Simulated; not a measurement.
# Zn10La4Sn2, LDA: a self-consistent calculation at fixed positions

Program: an electronic-structure code (development build), plane waves with its own PAW datasets. The cell is a crystal's, with a point defect. It was generated, and needn't be a real material.

## Input

Lengths are in Å, energies in eV and positions fractional. Keys for the starting density, mixing and convergence are left out.

```yaml
crystal:
  lattice:
    - [4.591983, -0.057056, 0.041365]
    - [2.401012, -8.438064, -0.152274]
    - [-0.083026, -0.188601, -9.41331]
  atoms:
    - { symbol: Zn, position: [0.768487, 0.439079, 0.767371] }
    - { symbol: La, position: [0.146703, 0.594107, 0.258858] }
    - { symbol: La, position: [0.974, 0.983696, 0.049066] }
    - { symbol: La, position: [0.014528, 0.988572, 0.489756] }
    - { symbol: Sn, position: [0.446587, 0.092907, 0.744448] }
    - { symbol: Sn, position: [0.577767, 0.882024, 0.245212] }
    - { symbol: Zn, position: [0.227321, 0.634615, 0.877266] }
    - { symbol: Zn, position: [0.759831, 0.370768, 0.401735] }
    - { symbol: Zn, position: [0.794141, 0.36132, 0.108301] }
    - { symbol: Zn, position: [0.154258, 0.65712, 0.568853] }
    - { symbol: La, position: [0.316611, 0.29804, 0.964788] }
    - { symbol: Zn, position: [0.633528, 0.653948, 0.479756] }
    - { symbol: Zn, position: [0.70281, 0.6451, 0.031976] }
    - { symbol: Zn, position: [0.356905, 0.282202, 0.504122] }
    - { symbol: Zn, position: [0.637682, 0.76918, 0.764239] }
    - { symbol: Zn, position: [0.370984, 0.209439, 0.280035] }
kpoints:
  mp_grid: { grid: [4, 2, 2], shift: [0.0, 0.5, 0.5] }
magnetization:
  spin_polarized: false
scf:
  occupations: { method: fermi_dirac }
  lower_state_search: "off"
hamiltonian:
  pseudopotentials: { kind: paw }
  xc: lda
basis:
  ecutwfc: 420
```

## Result

- Free energy: -68527.0659 eV per cell, -4282.9416 eV per atom (its zero depends on the PAW datasets)
- Energy extrapolated to zero smearing: -68526.9055 eV per cell
- Valence electrons: 192
- k-points at the start of the run: 8
- Spin: not polarised

Electrons near each atom are the smooth valence density's integral over a sphere (radii in Å: Zn 1.40, La 1.40, Sn 1.40). The spheres may overlap, only waves up to 11 Å⁻¹ are summed, and the values aren't ionic charges.

| Atom | Electrons |
|---|---|
| Zn 1 | 11.00 |
| La 2 | 8.30 |
| La 3 | 8.25 |
| La 4 | 8.15 |
| Sn 5 | 12.40 |
| Sn 6 | 12.48 |
| Zn 7 | 11.19 |
| Zn 8 | 11.29 |
| Zn 9 | 11.45 |
| Zn 10 | 11.31 |
| La 11 | 8.45 |
| Zn 12 | 11.40 |
| Zn 13 | 11.35 |
| Zn 14 | 11.40 |
| Zn 15 | 11.13 |
| Zn 16 | 11.39 |

Long-wave Fourier components of the smooth valence density, as its integral over the cell times exp(-iG·r), in electrons:

| h k l | d, Å | Re | Im |
|---|---|---|---|
| 0 0 1 | 9.406 | -5.65 | -4.13 |
| 0 1 0 | 8.402 | -22.5 | 3.74 |
| 0 1 1 | 6.398 | -12.9 | -0.87 |
| 0 1 -1 | 6.143 | 10.3 | 6.43 |
| 0 0 2 | 4.703 | 2.38 | 7.16 |
| 1 1 0 | 4.457 | -19.5 | -6.72 |
| 1 0 0 | 4.400 | -22.8 | 11.7 |
| 0 2 0 | 4.201 | -19.0 | -9.01 |
| 0 1 2 | 4.178 | -12.6 | -7.01 |
| 1 1 -1 | 4.039 | 0.51 | -6.52 |
| 0 1 -2 | 4.034 | -20.2 | 8.22 |
| 1 0 -1 | 4.030 | -0.22 | 12.1 |
| 1 1 1 | 4.017 | -1.92 | -6.59 |
| 1 0 1 | 3.942 | 10.7 | 6.00 |

This state isn't known to be the ground state.
